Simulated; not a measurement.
# Bi2S2, a composed functional: a self-consistent calculation at fixed positions

Program: an electronic-structure code (development build), plane waves with its own PAW datasets. The cell is a known structure type with other elements put in, at an estimated volume. It was generated, and needn't be a real material.

## Input

Lengths are in Å, energies in eV and positions fractional. Keys for the starting density, mixing and convergence are left out.

```yaml
crystal:
  lattice:
    - [2.214373, 3.835404, 0.0]
    - [-2.214373, 3.835404, 0.0]
    - [0.0, 0.0, 6.075902]
  atoms:
    - { symbol: Bi, position: [0.3333, 0.3334, 0.25] }
    - { symbol: Bi, position: [0.6666, 0.6667, 0.75] }
    - { symbol: S, position: [0.0, 0.0, 0.0] }
    - { symbol: S, position: [0.0, 0.0, 0.5] }
kpoints:
  mp_grid: { grid: [3, 3, 2], shift: [0, 0, 0] }
magnetization:
  spin_polarized: false
scf:
  occupations: { method: gaussian, width: 0.072 }
hamiltonian:
  pseudopotentials: { kind: paw }
  xc: { preset: r2scan0, exx: 0.15 }
basis:
  ecutwfc: 500
```

## Result

The hybrid ran on the mesh above. Its free energy and density were then corrected to a 5×5×3 mesh, by adding the change that an r2SCAN run showed between the two meshes.

- Free energy: -26628.9060 eV per cell, -6657.2265 eV per atom (its zero depends on the PAW datasets)
- Valence electrons: 42
- k-points at the start of the run: 8
- Spin: not polarised

Electrons near each atom are the smooth valence density's integral over a sphere (radii in Å: Bi 1.40, S 1.32). The spheres may overlap, only waves up to 11 Å⁻¹ are summed, and the values aren't ionic charges.

| Atom | Electrons |
|---|---|
| Bi 1 | 12.61 |
| Bi 2 | 12.61 |
| S 3 | 5.21 |
| S 4 | 5.21 |

Long-wave Fourier components of the smooth valence density, as its integral over the cell times exp(-iG·r), in electrons:

| h k l | d, Å | Re | Im |
|---|---|---|---|
| 0 1 0 | 3.835 | -2.40 | 0.00 |
| 1 0 0 | 3.835 | -2.40 | 0.00 |
| 1 1 0 | 3.835 | -2.37 | 0.00 |
| 0 1 1 | 3.243 | -14.7 | 0.00 |
| 0 1 -1 | 3.243 | 14.7 | 0.00 |
| 1 0 1 | 3.243 | -14.7 | 0.00 |
| 1 0 -1 | 3.243 | 14.7 | 0.00 |
| 1 1 1 | 3.243 | 14.7 | 0.00 |
| 1 1 -1 | 3.243 | -14.7 | 0.00 |
| 0 0 2 | 3.038 | -10.6 | 0.00 |
| 0 1 2 | 2.381 | 8.88 | 0.00 |
| 0 1 -2 | 2.381 | 8.88 | 0.00 |
| 1 0 2 | 2.381 | 8.88 | 0.00 |
| 1 0 -2 | 2.381 | 8.88 | 0.00 |

This state isn't known to be the ground state.
